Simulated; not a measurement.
# Br4O4Er4, PBE: a self-consistent calculation at fixed positions

Program: an electronic-structure code (development build), plane waves with its own PAW datasets. The cell is a known structure type with other elements put in, at an estimated volume. It was generated, and needn't be a real material.

## Input

Lengths are in Å, energies in eV and positions fractional. Keys for the starting density, mixing and convergence are left out.

```yaml
crystal:
  lattice:
    - [4.02761689, 4.02761689, 0.0]
    - [0.0, 4.02761689, 6.72903138]
    - [4.02761689, 0.0, 6.72903138]
  atoms:
    - { symbol: Br, position: [0.4325, 0.0675, 0.5675] }
    - { symbol: Br, position: [0.9325, 0.5675, 0.0675] }
    - { symbol: Br, position: [0.0675, 0.9325, 0.4325] }
    - { symbol: Br, position: [0.5675, 0.4325, 0.9325] }
    - { symbol: O, position: [0.0, 0.0, 0.0] }
    - { symbol: O, position: [0.5, 0.5, 0.5] }
    - { symbol: O, position: [0.0, 0.5, 0.5] }
    - { symbol: O, position: [0.5, 0.0, 0.0] }
    - { symbol: Er, position: [0.161, 0.339, 0.839] }
    - { symbol: Er, position: [0.661, 0.839, 0.339] }
    - { symbol: Er, position: [0.339, 0.661, 0.161] }
    - { symbol: Er, position: [0.839, 0.161, 0.661] }
kpoints:
  mp_grid: { grid: [4, 4, 4], shift: [0.0, 0.0, 0.0] }
magnetization:
  spin_polarized: true
scf:
  occupations: { method: tetrahedron }
hamiltonian:
  pseudopotentials: { kind: paw }
  xc: pbe
basis:
  ecutwfc: 420
```

## Result

- Free energy: -61772.2502 eV per cell, -5147.6875 eV per atom (its zero depends on the PAW datasets)
- Valence electrons: 140
- k-points at the start of the run: 36 (the crystal's symmetry wasn't imposed)
- Spin: collinear
- Total spin moment of the cell: about 12.0 μB

Electrons near each atom are the smooth valence density's integral over a sphere (radii in Å: Br 1.40, O 0.95, Er 1.40). The spheres may overlap, only waves up to 11 Å⁻¹ are summed, and the values aren't ionic charges. The spin moments are the program's own, from other spheres that don't overlap.

| Atom | Electrons | Spin moment, μB |
|---|---|---|
| Br 1 | 6.17 | 0.03 |
| Br 2 | 6.17 | 0.03 |
| Br 3 | 6.17 | 0.03 |
| Br 4 | 6.17 | 0.03 |
| O 5 | 5.66 | 0.10 |
| O 6 | 5.66 | 0.10 |
| O 7 | 5.66 | 0.10 |
| O 8 | 5.66 | 0.10 |
| Er 9 | 19.83 | 2.83 |
| Er 10 | 19.83 | 2.83 |
| Er 11 | 19.83 | 2.83 |
| Er 12 | 19.83 | 2.83 |

Long-wave Fourier components of the smooth valence density, as its integral over the cell times exp(-iG·r), in electrons:

| h k l | d, Å | Re | Im |
|---|---|---|---|
| 0 1 1 | 6.729 | 42.0 | 0.00 |
| 1 2 1 | 3.456 | 0.03 | 45.4 |
| 1 0 -1 | 3.456 | -0.03 | -45.4 |
| 1 1 2 | 3.456 | 0.00 | -45.4 |
| 1 -1 0 | 3.456 | 0.00 | 45.4 |
| 0 2 2 | 3.365 | -20.3 | 0.00 |
| 2 1 1 | 2.848 | -48.5 | 0.04 |
| 0 1 -1 | 2.848 | -48.5 | 0.04 |
| 0 0 2 | 2.623 | -0.64 | -0.01 |
| 0 2 0 | 2.623 | -0.64 | 0.01 |
| 2 0 0 | 2.623 | -0.64 | 0.01 |
| 2 2 2 | 2.623 | -0.64 | 0.01 |
| 1 2 3 | 2.582 | 0.00 | -49.0 |
| 1 3 2 | 2.582 | 0.01 | 49.0 |

This state isn't known to be the ground state. An open f shell has many self-consistent states, and a run often ends in a higher one.
